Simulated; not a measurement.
# Ti4Pd6, a composed functional: a self-consistent calculation at fixed positions

Program: an electronic-structure code (development build), plane waves with its own PAW datasets. The cell is strained, with displaced atoms. It was generated, and needn't be a real material.

## Input

Lengths are in Å, energies in eV and positions fractional. Keys for the starting density, mixing and convergence are left out.

```yaml
crystal:
  lattice:
    - [0.087262, 4.87955, 0.026704]
    - [7.10183, -2.305026, -0.096284]
    - [0.053359, -0.026531, -4.642026]
  atoms:
    - { symbol: Ti, position: [0.331259, 0.189179, 0.751815] }
    - { symbol: Ti, position: [0.689598, 0.803484, 0.274731] }
    - { symbol: Ti, position: [0.888766, 0.200066, 0.261895] }
    - { symbol: Ti, position: [0.103619, 0.803677, 0.746473] }
    - { symbol: Pd, position: [0.666448, 0.987981, 0.770115] }
    - { symbol: Pd, position: [0.275462, 0.004932, 0.281994] }
    - { symbol: Pd, position: [0.903606, 0.38721, 0.752063] }
    - { symbol: Pd, position: [0.038795, 0.613883, 0.26064] }
    - { symbol: Pd, position: [0.487557, 0.392691, 0.256569] }
    - { symbol: Pd, position: [0.518079, 0.596683, 0.770703] }
kpoints:
  mp_grid: { grid: [4, 3, 4], shift: [0.0, 0.5, 0.5] }
magnetization:
  spin_polarized: false
scf:
  occupations: { method: fermi_dirac, width: 0.0127 }
  lower_state_search: "off"
hamiltonian:
  pseudopotentials: { kind: paw }
  xc: { exchange: r2scan, correlation: pbe }
basis:
  ecutwfc: 500
```

## Result

- Free energy: -51932.8100 eV per cell, -5193.2810 eV per atom (its zero depends on the PAW datasets)
- Energy extrapolated to zero smearing: -51932.8081 eV per cell
- Valence electrons: 156
- k-points at the start of the run: 24
- Spin: not polarised

Electrons near each atom are the smooth valence density's integral over a sphere (radii in Å: Ti 1.40, Pd 1.40). The spheres may overlap, only waves up to 11 Å⁻¹ are summed, and the values aren't ionic charges.

| Atom | Electrons |
|---|---|
| Ti 1 | 10.87 |
| Ti 2 | 10.83 |
| Ti 3 | 10.75 |
| Ti 4 | 10.83 |
| Pd 5 | 17.50 |
| Pd 6 | 17.53 |
| Pd 7 | 17.37 |
| Pd 8 | 17.41 |
| Pd 9 | 17.40 |
| Pd 10 | 17.36 |

Long-wave Fourier components of the smooth valence density, as its integral over the cell times exp(-iG·r), in electrons:

| h k l | d, Å | Re | Im |
|---|---|---|---|
| 0 1 0 | 7.141 | -4.13 | 0.03 |
| 1 0 0 | 4.668 | -6.18 | 4.50 |
| 0 0 1 | 4.641 | -2.86 | 0.27 |
| 1 -1 0 | 4.564 | -4.39 | -9.23 |
| 0 1 1 | 3.933 | -2.31 | 0.14 |
| 0 1 -1 | 3.850 | -2.01 | -0.23 |
| 0 2 0 | 3.570 | 12.1 | 1.37 |
| 1 1 0 | 3.471 | -3.77 | -2.78 |
| 1 -2 0 | 3.345 | -3.25 | 0.17 |
| 1 0 -1 | 3.297 | 9.43 | 9.60 |
| 1 0 1 | 3.285 | -14.1 | -3.79 |
| 1 -1 -1 | 3.285 | 18.2 | 9.14 |
| 1 -1 1 | 3.224 | -16.8 | -0.85 |
| 0 2 1 | 2.862 | -1.67 | 1.04 |

This state isn't known to be the ground state.
